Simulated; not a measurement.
# Ge, PBE: a self-consistent calculation at fixed positions

Program: an electronic-structure code (development build), plane waves with its own PAW datasets. The system is an isolated atom, molecule or cluster in a periodic box.

## Input

Lengths are in Å, energies in eV and positions fractional. Keys for the starting density, mixing and convergence are left out.

```yaml
crystal:
  lattice:
    - [7.435459, 0.0, 0.0]
    - [0.0, 7.435459, 0.0]
    - [0.0, 0.0, 7.435459]
  atoms:
    - { symbol: Ge, position: [0.5, 0.5, 0.5], spin: 2.0 }
kpoints:
  mp_grid: { grid: [1, 1, 1], shift: [0.0, 0.0, 0.0] }
magnetization:
  spin_polarized: true
scf:
  occupations: { method: fermi_dirac }
hamiltonian:
  pseudopotentials: { kind: paw }
  xc: pbe
basis:
  ecutwfc: 420
```

## Result

- Free energy: -4291.3579 eV per cell, -4291.3579 eV per atom (its zero depends on the PAW datasets)
- Energy extrapolated to zero smearing: -4291.2625 eV per cell
- Valence electrons: 14
- k-points at the start of the run: 1
- Spin: collinear
- Total spin moment of the cell: about 2.0 μB

Electrons near each atom are the smooth valence density's integral over a sphere (radii in Å: Ge 1.40). The spheres may overlap, only waves up to 11 Å⁻¹ are summed, and the values aren't ionic charges. The spin moments are the program's own, from other spheres that don't overlap.

| Atom | Electrons | Spin moment, μB |
|---|---|---|
| Ge 1 | 12.33 | 1.98 |

Long-wave Fourier components of the smooth valence density, as its integral over the cell times exp(-iG·r), in electrons:

| h k l | d, Å | Re | Im |
|---|---|---|---|
| 0 0 1 | 7.436 | -12.9 | 0.00 |
| 0 1 0 | 7.436 | -12.9 | 0.00 |
| 1 0 0 | 7.436 | -12.9 | 0.00 |
| 0 1 1 | 5.258 | 12.0 | 0.00 |
| 0 1 -1 | 5.258 | 12.0 | 0.00 |
| 1 0 1 | 5.258 | 12.0 | 0.00 |
| 1 0 -1 | 5.258 | 12.0 | 0.00 |
| 1 1 0 | 5.258 | 12.0 | 0.00 |
| 1 -1 0 | 5.258 | 12.0 | 0.00 |
| 1 1 1 | 4.293 | -11.3 | 0.00 |
| 1 1 -1 | 4.293 | -11.3 | 0.00 |
| 1 -1 1 | 4.293 | -11.3 | 0.00 |
| 1 -1 -1 | 4.293 | -11.3 | 0.00 |
| 0 0 2 | 3.718 | 10.7 | 0.00 |

This state isn't known to be the ground state.
